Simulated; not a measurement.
# IrCr2H4, LDA: a self-consistent calculation at fixed positions

Program: an electronic-structure code (development build), plane waves with its own PAW datasets. The cell is a known structure type with other elements put in, at an estimated volume. It was generated, and needn't be a real material.

## Input

Lengths are in Å, energies in eV and positions fractional. Keys for the starting density, mixing and convergence are left out.

```yaml
crystal:
  lattice:
    - [0.0, 3.318376, 0.0]
    - [3.318376, 0.0, 0.0]
    - [1.659188, 1.659188, -5.587534]
  atoms:
    - { symbol: Ir, position: [0.0, 0.0, 0.0] }
    - { symbol: Cr, position: [0.3513, 0.3513, 0.2974] }
    - { symbol: Cr, position: [0.6487, 0.6487, 0.7026] }
    - { symbol: H, position: [0.1472, 0.1472, 0.7056] }
    - { symbol: H, position: [0.8528, 0.8528, 0.2944] }
    - { symbol: H, position: [0.5, 0.0, 0.0] }
    - { symbol: H, position: [0.0, 0.5, 0.0] }
kpoints:
  mp_grid: { grid: [6, 6, 3], shift: [0.5, 0.5, 0.0] }
magnetization:
  spin_polarized: false
scf:
  occupations: { method: fermi_dirac }
  lower_state_search: "off"
hamiltonian:
  pseudopotentials: { kind: paw }
  xc: lda
basis:
  ecutwfc: 420
```

## Result

- Free energy: -18367.3578 eV per cell, -2623.9083 eV per atom (its zero depends on the PAW datasets)
- Energy extrapolated to zero smearing: -18367.2327 eV per cell
- Valence electrons: 49
- k-points at the start of the run: 33
- Spin: not polarised

Electrons near each atom are the smooth valence density's integral over a sphere (radii in Å: Ir 1.40, Cr 1.40, H 0.66). The spheres may overlap, only waves up to 11 Å⁻¹ are summed, and the values aren't ionic charges.

| Atom | Electrons |
|---|---|
| Ir 1 | 16.76 |
| Cr 2 | 12.97 |
| Cr 3 | 12.97 |
| H 4 | 0.67 |
| H 5 | 0.67 |
| H 6 | 0.79 |
| H 7 | 0.79 |

Long-wave Fourier components of the smooth valence density, as its integral over the cell times exp(-iG·r), in electrons:

| h k l | d, Å | Re | Im |
|---|---|---|---|
| 0 0 1 | 5.588 | 8.45 | 0.00 |
| 0 1 0 | 3.181 | -0.21 | 0.00 |
| 0 1 1 | 3.181 | -0.21 | 0.00 |
| 1 0 0 | 3.181 | -0.21 | 0.00 |
| 1 0 1 | 3.181 | -0.21 | 0.00 |
| 0 0 2 | 2.794 | -5.27 | 0.00 |
| 0 1 2 | 2.478 | 22.3 | 0.00 |
| 0 1 -1 | 2.478 | 22.3 | 0.00 |
| 1 0 2 | 2.478 | 22.3 | 0.00 |
| 1 0 -1 | 2.478 | 22.3 | 0.00 |
| 1 1 1 | 2.346 | 22.8 | 0.00 |
| 1 -1 0 | 2.346 | 22.8 | 0.00 |
| 1 1 0 | 2.163 | 1.23 | 0.00 |
| 1 1 2 | 2.163 | 1.23 | 0.00 |

This state isn't known to be the ground state.
